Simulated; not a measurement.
# NNiCa3, r2SCAN +U with spin-orbit coupling: a self-consistent calculation at fixed positions

Program: an electronic-structure code (development build), plane waves with its own PAW datasets. The cell is a known structure type with other elements put in, then strained and with its atoms displaced. It was generated, and needn't be a real material.

## Input

Lengths are in Å, energies in eV and positions fractional. Keys for the starting density, mixing and convergence are left out.

```yaml
crystal:
  lattice:
    - [4.560727, 0.069587, 0.127373]
    - [0.069587, 4.565032, -0.06562]
    - [0.127373, -0.06562, 4.587694]
  atoms:
    - { symbol: "N", position: [0.511446, 0.547654, 0.515656] }
    - { symbol: Ni, position: [0.994148, 0.041605, 0.002017], spin: 2, spin_axis: [0.02775, -0.0143, 0.99951] }
    - { symbol: Ca, position: [0.006523, 0.470144, 0.477207] }
    - { symbol: Ca, position: [0.508146, 0.963329, 0.467593] }
    - { symbol: Ca, position: [0.579789, 0.531192, 0.992192] }
kpoints:
  mp_grid: { grid: [4, 4, 4], shift: [0.5, 0.5, 0.0] }
magnetization:
  noncollinear: true
  spin_orbit: true
scf:
  occupations: { method: cold, width: 0.1626 }
hamiltonian:
  pseudopotentials: { kind: paw_fr }
  xc: r2scan
  hubbard:
    projectors: all-electron-ortho-atomic
    sites: [{ species: Ni, l: d, u_eff: 6.76 }]
basis:
  ecutwfc: 500
```

## Result

- Free energy: -11690.7786 eV per cell, -2338.1557 eV per atom (its zero depends on the PAW datasets)
- Energy extrapolated to zero smearing: -11690.7782 eV per cell
- Valence electrons: 53
- k-points at the start of the run: 64
- Spin: spinor wavefunctions
- Total spin moment of the cell: about (0.0, 0.0, 1.2) μB

Electrons near each atom are the smooth valence density's integral over a sphere (radii in Å: N 1.02, Ni 1.38, Ca 1.40). The spheres may overlap, only waves up to 11 Å⁻¹ are summed, and the values aren't ionic charges. The spin moments are the program's own, under a smooth weight round each atom that overlaps its neighbours', so an atom can show some of a neighbour's spin and they needn't add up to the total.

| Atom | Electrons | Spin moment (x, y, z), μB |
|---|---|---|
| N 1 | 5.02 | 0.00, 0.00, 0.01 |
| Ni 2 | 17.29 | 0.03, -0.01, 0.97 |
| Ca 3 | 8.69 | 0.00, 0.00, -0.01 |
| Ca 4 | 9.02 | 0.00, 0.00, 0.04 |
| Ca 5 | 8.71 | 0.00, 0.00, -0.01 |

Eigenvalues of the Hubbard occupation matrices (spin and orbital together):

- Ni 2 3d: 0.00 0.96 0.97 0.98 0.98 0.98 0.98 0.98 0.99 0.99

Long-wave Fourier components of the smooth valence density, as its integral over the cell times exp(-iG·r), in electrons:

| h k l | d, Å | Re | Im |
|---|---|---|---|
| 0 0 1 | 4.581 | 4.10 | -1.96 |
| 0 1 0 | 4.562 | 3.64 | -1.00 |
| 1 0 0 | 4.554 | 4.77 | 4.57 |
| 1 0 1 | 3.325 | 12.7 | 2.62 |
| 0 1 -1 | 3.282 | 11.7 | -2.71 |
| 1 1 0 | 3.275 | 10.2 | -10.4 |
| 0 1 1 | 3.185 | 11.4 | -5.04 |
| 1 -1 0 | 3.173 | 11.3 | 6.22 |
| 1 0 -1 | 3.142 | 12.7 | 3.47 |
| 1 1 1 | 2.688 | 23.3 | -1.26 |
| 1 -1 1 | 2.685 | 24.2 | 1.11 |
| 1 1 -1 | 2.641 | 23.1 | -5.30 |
| 1 -1 -1 | 2.538 | 22.3 | -2.83 |
| 0 0 2 | 2.290 | 26.7 | 2.56 |

This state isn't known to be the ground state.
